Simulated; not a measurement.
# O6W2, a composed functional: a self-consistent calculation at fixed positions

Program: an electronic-structure code (development build), plane waves with its own PAW datasets. The cell is strained, with displaced atoms. It was generated, and needn't be a real material.

## Input

Lengths are in Å, energies in eV and positions fractional. Keys for the starting density, mixing and convergence are left out.

```yaml
crystal:
  lattice:
    - [5.68636161, -0.01336915, 0.02738927]
    - [-0.01336915, 5.69271183, 0.01990571]
    - [0.01845498, 0.01341254, 3.7145312]
  atoms:
    - { symbol: O, position: [0.26601038, 0.24834106, 0.48644954] }
    - { symbol: O, position: [0.75449338, 0.74185284, 0.52906766] }
    - { symbol: W, position: [0.26323342, 0.25481177, 0.94120618] }
    - { symbol: W, position: [0.74679394, 0.75468886, 0.0632161] }
    - { symbol: O, position: [0.0012143, 0.00675193, 0.00516238] }
    - { symbol: O, position: [0.48597312, 0.00106151, 0.98056974] }
    - { symbol: O, position: [0.50383479, 0.50748937, 0.00787891] }
    - { symbol: O, position: [0.00092726, 0.49389525, 0.99215578] }
kpoints:
  mp_grid: { grid: [3, 3, 5], shift: [0.5, 0.0, 0.0] }
magnetization:
  spin_polarized: false
scf:
  occupations: { method: fermi_dirac }
  lower_state_search: "off"
hamiltonian:
  pseudopotentials: { kind: paw }
  xc: { exchange: { rpbe: 0.7, b88: 0.3 }, correlation: lyp }
basis:
  ecutwfc: 420
```

## Result

- Free energy: -24204.6146 eV per cell, -3025.5768 eV per atom (its zero depends on the PAW datasets)
- Energy extrapolated to zero smearing: -24204.6127 eV per cell
- Valence electrons: 64
- k-points at the start of the run: 23
- Spin: not polarised

Electrons near each atom are the smooth valence density's integral over a sphere (radii in Å: O 0.95, W 1.40). The spheres may overlap, only waves up to 11 Å⁻¹ are summed, and the values aren't ionic charges.

| Atom | Electrons |
|---|---|
| O 1 | 5.94 |
| O 2 | 5.90 |
| W 3 | 13.33 |
| W 4 | 13.04 |
| O 5 | 5.64 |
| O 6 | 5.70 |
| O 7 | 5.70 |
| O 8 | 5.63 |

Long-wave Fourier components of the smooth valence density, as its integral over the cell times exp(-iG·r), in electrons:

| h k l | d, Å | Re | Im |
|---|---|---|---|
| 0 1 0 | 5.693 | -0.24 | -0.25 |
| 1 0 0 | 5.686 | -1.46 | -0.39 |
| 1 -1 0 | 4.033 | 28.3 | -0.98 |
| 1 1 0 | 4.013 | -28.2 | 0.24 |
| 0 0 1 | 3.714 | 25.9 | 0.72 |
| 1 0 1 | 3.124 | 4.07 | -0.73 |
| 0 1 1 | 3.121 | 4.52 | 0.00 |
| 0 1 -1 | 3.101 | -4.19 | -0.41 |
| 1 0 -1 | 3.096 | -4.69 | -0.01 |
| 0 2 0 | 2.846 | -4.66 | -0.24 |
| 2 0 0 | 2.843 | -4.53 | 2.39 |
| 1 1 1 | 2.742 | -3.55 | -1.83 |
| 1 -1 1 | 2.735 | 3.80 | -0.03 |
| 1 -1 -1 | 2.729 | 3.16 | 1.60 |

This state isn't known to be the ground state.
